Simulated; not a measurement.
# Zn2Na2Sb2Cl2Ba2H2, a composed functional: a self-consistent calculation at fixed positions

Program: an electronic-structure code (development build), plane waves with its own PAW datasets. The cell is a stack of two films. It was generated, and needn't be a real material.

## Input

Lengths are in Å, energies in eV and positions fractional. Keys for the starting density, mixing and convergence are left out.

```yaml
crystal:
  lattice:
    - [7.547731, 0.090692, -0.003043]
    - [-0.054398, -4.456875, -0.025529]
    - [-0.003952, 0.055271, 9.504861]
  atoms:
    - { symbol: Zn, position: [0.218559, 0.147581, 0.387594] }
    - { symbol: Zn, position: [0.195076, 0.65138, 0.106614] }
    - { symbol: Na, position: [0.85551, 0.018654, 0.116248] }
    - { symbol: Na, position: [0.542624, 0.634201, 0.373362] }
    - { symbol: Sb, position: [0.405488, 0.03096, 0.113362] }
    - { symbol: Sb, position: [0.012554, 0.551158, 0.369916] }
    - { symbol: Cl, position: [0.004652, 0.03515, 0.858201] }
    - { symbol: Cl, position: [0.698882, 0.567806, 0.625905] }
    - { symbol: Ba, position: [0.559601, 0.058655, 0.850899] }
    - { symbol: Ba, position: [0.082077, 0.643791, 0.609298] }
    - { symbol: H, position: [0.319903, 0.027718, 0.599569] }
    - { symbol: H, position: [0.314846, 0.438616, 0.842245] }
kpoints:
  mp_grid: { grid: [3, 4, 2], shift: [0.5, 0.0, 0.0] }
magnetization:
  spin_polarized: false
scf:
  occupations: { method: fermi_dirac }
  lower_state_search: "off"
hamiltonian:
  pseudopotentials: { kind: paw }
  xc: { exchange: rpbe, correlation: pbe }
basis:
  ecutwfc: 420
```

## Result

- Free energy: -36731.9272 eV per cell, -3060.9939 eV per atom (its zero depends on the PAW datasets)
- Energy extrapolated to zero smearing: -36731.9193 eV per cell
- Valence electrons: 108
- k-points at the start of the run: 14
- Spin: not polarised

Electrons near each atom are the smooth valence density's integral over a sphere (radii in Å: Zn 1.40, Na 1.40, Sb 1.40, Cl 1.28, Ba 1.40, H 0.66). The spheres may overlap, only waves up to 11 Å⁻¹ are summed, and the values aren't ionic charges.

| Atom | Electrons |
|---|---|
| Zn 1 | 11.21 |
| Zn 2 | 11.19 |
| Na 3 | 8.23 |
| Na 4 | 8.19 |
| Sb 5 | 13.37 |
| Sb 6 | 13.55 |
| Cl 7 | 6.23 |
| Cl 8 | 6.27 |
| Ba 9 | 7.45 |
| Ba 10 | 7.72 |
| H 11 | 0.59 |
| H 12 | 0.60 |

Long-wave Fourier components of the smooth valence density, as its integral over the cell times exp(-iG·r), in electrons:

| h k l | d, Å | Re | Im |
|---|---|---|---|
| 0 0 1 | 9.504 | -0.61 | -22.1 |
| 1 0 0 | 7.546 | 8.37 | -18.6 |
| 1 0 -1 | 5.913 | 5.03 | 1.33 |
| 1 0 1 | 5.907 | -25.5 | -3.52 |
| 0 0 2 | 4.752 | 3.54 | -0.06 |
| 0 1 0 | 4.456 | 5.20 | 9.34 |
| 0 1 -1 | 4.052 | 22.8 | -4.09 |
| 1 0 -2 | 4.023 | 1.40 | -9.25 |
| 1 0 2 | 4.019 | 0.73 | -0.38 |
| 0 1 1 | 4.016 | 28.8 | -1.92 |
| 1 -1 0 | 3.878 | -10.2 | -6.22 |
| 1 1 0 | 3.797 | -13.1 | 2.13 |
| 2 0 0 | 3.773 | 8.87 | -7.28 |
| 1 -1 1 | 3.603 | -9.62 | 13.3 |

This state isn't known to be the ground state.
